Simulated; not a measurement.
# Cl4Au12, PBE: a self-consistent calculation at fixed positions

Program: an electronic-structure code (development build), plane waves with its own PAW datasets. The cell is a known structure type with other elements put in, at an estimated volume. It was generated, and needn't be a real material.

## Input

Lengths are in Å, energies in eV and positions fractional. Keys for the starting density, mixing and convergence are left out.

```yaml
crystal:
  lattice:
    - [3.145055, 5.44739, 0.0]
    - [-3.145055, 5.44739, 0.0]
    - [0.0, 0.0, 10.350885]
  atoms:
    - { symbol: Cl, position: [0.0, 0.0, 0.0] }
    - { symbol: Cl, position: [0.0, 0.0, 0.5] }
    - { symbol: Cl, position: [0.3333, 0.3334, 0.25] }
    - { symbol: Cl, position: [0.6666, 0.6667, 0.75] }
    - { symbol: Au, position: [0.833, 0.833, 0.25] }
    - { symbol: Au, position: [0.167, 0.666, 0.75] }
    - { symbol: Au, position: [0.334, 0.833, 0.25] }
    - { symbol: Au, position: [0.167, 0.167, 0.75] }
    - { symbol: Au, position: [0.833, 0.334, 0.25] }
    - { symbol: Au, position: [0.666, 0.167, 0.75] }
    - { symbol: Au, position: [0.5, 0.5, 0.0] }
    - { symbol: Au, position: [0.5, 0.0, 0.5] }
    - { symbol: Au, position: [0.0, 0.5, 0.0] }
    - { symbol: Au, position: [0.5, 0.5, 0.5] }
    - { symbol: Au, position: [0.5, 0.0, 0.0] }
    - { symbol: Au, position: [0.0, 0.5, 0.5] }
kpoints:
  mp_grid: { grid: [4, 4, 2], shift: [0.0, 0.0, 0.0] }
magnetization:
  spin_polarized: false
scf:
  occupations: { method: fermi_dirac }
  lower_state_search: "off"
hamiltonian:
  pseudopotentials: { kind: paw }
  xc: pbe
basis:
  ecutwfc: 420
```

## Result

- Free energy: -162103.1334 eV per cell, -10131.4458 eV per atom (its zero depends on the PAW datasets)
- Energy extrapolated to zero smearing: -162103.0679 eV per cell
- Valence electrons: 256
- k-points at the start of the run: 14
- Spin: not polarised

Electrons near each atom are the smooth valence density's integral over a sphere (radii in Å: Cl 1.28, Au 1.40). The spheres may overlap, only waves up to 11 Å⁻¹ are summed, and the values aren't ionic charges.

| Atom | Electrons |
|---|---|
| Cl 1 | 6.03 |
| Cl 2 | 6.03 |
| Cl 3 | 6.05 |
| Cl 4 | 6.05 |
| Au 5 | 17.55 |
| Au 6 | 17.55 |
| Au 7 | 17.55 |
| Au 8 | 17.55 |
| Au 9 | 17.55 |
| Au 10 | 17.55 |
| Au 11 | 17.55 |
| Au 12 | 17.55 |
| Au 13 | 17.55 |
| Au 14 | 17.55 |
| Au 15 | 17.55 |
| Au 16 | 17.55 |

Long-wave Fourier components of the smooth valence density, as its integral over the cell times exp(-iG·r), in electrons:

| h k l | d, Å | Re | Im |
|---|---|---|---|
| 0 1 0 | 5.447 | -10.9 | 0.00 |
| 1 0 0 | 5.447 | -10.9 | 0.00 |
| 1 1 0 | 5.447 | -10.9 | 0.00 |
| 0 1 1 | 4.821 | 17.8 | 0.00 |
| 0 1 -1 | 4.821 | -17.8 | 0.00 |
| 1 0 1 | 4.821 | 17.8 | 0.00 |
| 1 0 -1 | 4.821 | -17.8 | 0.00 |
| 1 1 1 | 4.821 | -17.8 | 0.00 |
| 1 1 -1 | 4.821 | 17.8 | 0.00 |
| 0 1 2 | 3.752 | -27.6 | 0.00 |
| 0 1 -2 | 3.752 | -27.6 | 0.00 |
| 1 0 2 | 3.752 | -27.6 | 0.00 |
| 1 0 -2 | 3.752 | -27.6 | 0.00 |
| 1 1 2 | 3.752 | -27.6 | 0.00 |

This state isn't known to be the ground state.
